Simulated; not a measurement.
# O6Sr6B2P, r2SCAN: a self-consistent calculation at fixed positions

Program: an electronic-structure code (development build), plane waves with its own PAW datasets. The cell is a crystal's, with a point defect. It was generated, and needn't be a real material.

## Input

Lengths are in Å, energies in eV and positions fractional. Keys for the starting density, mixing and convergence are left out.

```yaml
crystal:
  lattice:
    - [5.250962, 0.062439, 0.092106]
    - [-2.571407, 4.529127, -0.079836]
    - [0.222533, -0.094247, 12.812966]
  atoms:
    - { symbol: O, position: [0.516578, 0.030856, 0.250122] }
    - { symbol: O, position: [0.484919, 0.506619, 0.758853] }
    - { symbol: O, position: [0.975988, 0.499208, 0.256877] }
    - { symbol: O, position: [0.479973, 0.968356, 0.757382] }
    - { symbol: O, position: [0.513227, 0.480747, 0.256081] }
    - { symbol: O, position: [0.030633, 0.513457, 0.749469] }
    - { symbol: Sr, position: [0.992223, 0.010156, 0.245702] }
    - { symbol: Sr, position: [0.983387, 0.001594, 0.745] }
    - { symbol: Sr, position: [0.333133, 0.6828, 0.102316] }
    - { symbol: Sr, position: [0.681786, 0.341059, 0.597403] }
    - { symbol: Sr, position: [0.355237, 0.675664, 0.39924] }
    - { symbol: Sr, position: [0.669617, 0.331847, 0.903317] }
    - { symbol: B, position: [0.337903, 0.684109, 0.753505] }
    - { symbol: B, position: [0.672014, 0.323417, 0.244611] }
    - { symbol: P, position: [0.011023, 0.015449, 0.492444] }
kpoints:
  mp_grid: { grid: [4, 4, 2], shift: [0.0, 0.0, 0.0] }
magnetization:
  spin_polarized: false
scf:
  occupations: { method: fermi_dirac }
  lower_state_search: "off"
hamiltonian:
  pseudopotentials: { kind: paw }
  xc: r2scan
total_charge: -1
basis:
  ecutwfc: 500
```

## Result

- Free energy: -25826.0545 eV per cell, -1721.7370 eV per atom (its zero depends on the PAW datasets)
- Energy extrapolated to zero smearing: -25825.9573 eV per cell
- Valence electrons: 108
- k-points at the start of the run: 20
- Spin: not polarised

Electrons near each atom are the smooth valence density's integral over a sphere (radii in Å: O 0.95, Sr 1.40, B 1.15, P 1.39). The spheres may overlap, only waves up to 11 Å⁻¹ are summed, and the values aren't ionic charges.

| Atom | Electrons |
|---|---|
| O 1 | 5.97 |
| O 2 | 5.84 |
| O 3 | 5.89 |
| O 4 | 5.99 |
| O 5 | 5.89 |
| O 6 | 5.89 |
| Sr 7 | 8.10 |
| Sr 8 | 8.09 |
| Sr 9 | 8.07 |
| Sr 10 | 8.05 |
| Sr 11 | 8.10 |
| Sr 12 | 8.06 |
| B 13 | 5.24 |
| B 14 | 5.19 |
| P 15 | 4.42 |

Long-wave Fourier components of the smooth valence density, as its integral over the cell times exp(-iG·r), in electrons:

| h k l | d, Å | Re | Im |
|---|---|---|---|
| 0 0 1 | 12.806 | -4.52 | -0.69 |
| 0 0 2 | 6.403 | -40.4 | 1.41 |
| 1 0 0 | 4.596 | -9.27 | 1.34 |
| 0 1 0 | 4.559 | -8.36 | -0.16 |
| 1 -1 0 | 4.501 | -9.91 | 1.11 |
| 1 0 1 | 4.358 | -9.95 | 0.35 |
| 0 1 -1 | 4.316 | -8.62 | 0.81 |
| 1 -1 1 | 4.298 | 1.98 | -0.74 |
| 1 0 -1 | 4.295 | 2.62 | -1.04 |
| 0 1 1 | 4.274 | 3.83 | -0.38 |
| 0 0 3 | 4.269 | -3.49 | -0.14 |
| 1 -1 -1 | 4.197 | -9.54 | -0.50 |
| 1 0 2 | 3.775 | -0.45 | -2.40 |
| 1 -1 2 | 3.750 | -0.95 | -0.44 |

This state isn't known to be the ground state.
